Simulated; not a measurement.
# Pr2, PBE: a self-consistent calculation at fixed positions

Program: an electronic-structure code (development build), plane waves with its own PAW datasets. The cell is a known structure type with other elements put in, then strained and with its atoms displaced. It was generated, and needn't be a real material.

## Input

Lengths are in Å, energies in eV and positions fractional. Keys for the starting density, mixing and convergence are left out.

```yaml
crystal:
  lattice:
    - [1.885059, 3.237418, -0.017546]
    - [-1.887302, 3.238713, -0.025497]
    - [0.012482, -0.039013, 5.878873]
  atoms:
    - { symbol: Pr, position: [0.371239, 0.300834, 0.2487] }
    - { symbol: Pr, position: [0.710918, 0.674791, 0.751728] }
kpoints:
  mp_grid: { grid: [6, 6, 3], shift: [0.0, 0.5, 0.5] }
magnetization:
  spin_polarized: false
scf:
  occupations: { method: fermi_dirac }
  lower_state_search: "off"
hamiltonian:
  pseudopotentials: { kind: paw }
  xc: pbe
basis:
  ecutwfc: 420
```

## Result

- Free energy: -13867.8353 eV per cell, -6933.9176 eV per atom (its zero depends on the PAW datasets)
- Energy extrapolated to zero smearing: -13867.4306 eV per cell
- Valence electrons: 26
- k-points at the start of the run: 54
- Spin: not polarised

Electrons near each atom are the smooth valence density's integral over a sphere (radii in Å: Pr 1.40). The spheres may overlap, only waves up to 11 Å⁻¹ are summed, and the values aren't ionic charges.

| Atom | Electrons |
|---|---|
| Pr 1 | 10.43 |
| Pr 2 | 10.43 |

Long-wave Fourier components of the smooth valence density, as its integral over the cell times exp(-iG·r), in electrons:

| h k l | d, Å | Re | Im |
|---|---|---|---|
| 0 0 1 | 5.878 | 0.20 | 0.00 |
| 0 1 0 | 3.260 | -4.77 | -0.37 |
| 1 0 0 | 3.259 | -5.79 | 1.53 |
| 1 1 0 | 3.238 | -7.53 | 1.38 |
| 0 0 2 | 2.939 | -10.7 | 0.03 |
| 0 1 -1 | 2.864 | 9.49 | 0.74 |
| 1 0 -1 | 2.854 | 8.68 | -2.28 |
| 1 1 -1 | 2.852 | -7.99 | 1.46 |
| 1 0 1 | 2.846 | -8.73 | 2.32 |
| 0 1 1 | 2.839 | -9.44 | -0.71 |
| 1 1 1 | 2.820 | 7.73 | -1.43 |
| 0 1 -2 | 2.194 | 2.59 | 0.21 |
| 1 1 -2 | 2.191 | 3.83 | -0.69 |
| 1 0 -2 | 2.186 | 3.08 | -0.81 |

This state isn't known to be the ground state.
